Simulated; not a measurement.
# H4Ga2Sr4, PBE: a self-consistent calculation at fixed positions

Program: an electronic-structure code (development build), plane waves with its own PAW datasets. The cell is a known structure type with other elements put in, then strained and with its atoms displaced. It was generated, and needn't be a real material.

## Input

Lengths are in Å, energies in eV and positions fractional. Keys for the starting density, mixing and convergence are left out.

```yaml
crystal:
  lattice:
    - [4.748979, 2.780717, -0.018507]
    - [4.721101, -2.732928, 0.032269]
    - [1.733917, 0.077337, -7.567369]
  atoms:
    - { symbol: H, position: [0.288246, 0.99282, 0.038815] }
    - { symbol: H, position: [0.022744, 0.749389, 0.511969] }
    - { symbol: H, position: [0.734177, 0.974737, 0.051468] }
    - { symbol: H, position: [0.01351, 0.249936, 0.487065] }
    - { symbol: Ga, position: [0.161099, 0.86577, 0.759962] }
    - { symbol: Ga, position: [0.89942, 0.09519, 0.243214] }
    - { symbol: Sr, position: [0.451785, 0.225247, 0.675349] }
    - { symbol: Sr, position: [0.801542, 0.534225, 0.845705] }
    - { symbol: Sr, position: [0.51841, 0.738097, 0.387395] }
    - { symbol: Sr, position: [0.275373, 0.486824, 0.136027] }
kpoints:
  mp_grid: { grid: [4, 4, 3], shift: [0.0, 0.5, 0.5] }
magnetization:
  spin_polarized: false
scf:
  occupations: { method: fermi_dirac }
  lower_state_search: "off"
hamiltonian:
  pseudopotentials: { kind: paw }
  xc: pbe
basis:
  ecutwfc: 420
```

## Result

- Free energy: -21805.4285 eV per cell, -2180.5429 eV per atom (its zero depends on the PAW datasets)
- Energy extrapolated to zero smearing: -21805.3460 eV per cell
- Valence electrons: 70
- k-points at the start of the run: 24
- Spin: not polarised

Electrons near each atom are the smooth valence density's integral over a sphere (radii in Å: H 0.66, Ga 1.40, Sr 1.40). The spheres may overlap, only waves up to 11 Å⁻¹ are summed, and the values aren't ionic charges.

| Atom | Electrons |
|---|---|
| H 1 | 0.55 |
| H 2 | 0.55 |
| H 3 | 0.56 |
| H 4 | 0.55 |
| Ga 5 | 11.97 |
| Ga 6 | 11.86 |
| Sr 7 | 8.13 |
| Sr 8 | 8.12 |
| Sr 9 | 8.09 |
| Sr 10 | 8.11 |

Long-wave Fourier components of the smooth valence density, as its integral over the cell times exp(-iG·r), in electrons:

| h k l | d, Å | Re | Im |
|---|---|---|---|
| 0 0 1 | 7.569 | 1.29 | 2.15 |
| 1 0 0 | 4.745 | 3.88 | -4.61 |
| 0 1 0 | 4.721 | 5.11 | 3.23 |
| 1 1 0 | 4.617 | 15.2 | -1.26 |
| 1 1 1 | 4.399 | 2.84 | -2.25 |
| 1 0 1 | 4.278 | 14.8 | -2.22 |
| 0 1 1 | 4.194 | -11.2 | -2.44 |
| 0 1 -1 | 3.841 | 1.07 | 0.26 |
| 1 0 -1 | 3.805 | -1.76 | 1.27 |
| 0 0 2 | 3.784 | -22.8 | 0.28 |
| 1 1 -1 | 3.602 | -1.42 | 7.61 |
| 1 1 2 | 3.309 | 1.24 | -2.06 |
| 1 0 2 | 3.166 | -18.8 | 3.49 |
| 0 1 2 | 3.105 | -21.5 | 0.38 |

This state isn't known to be the ground state.
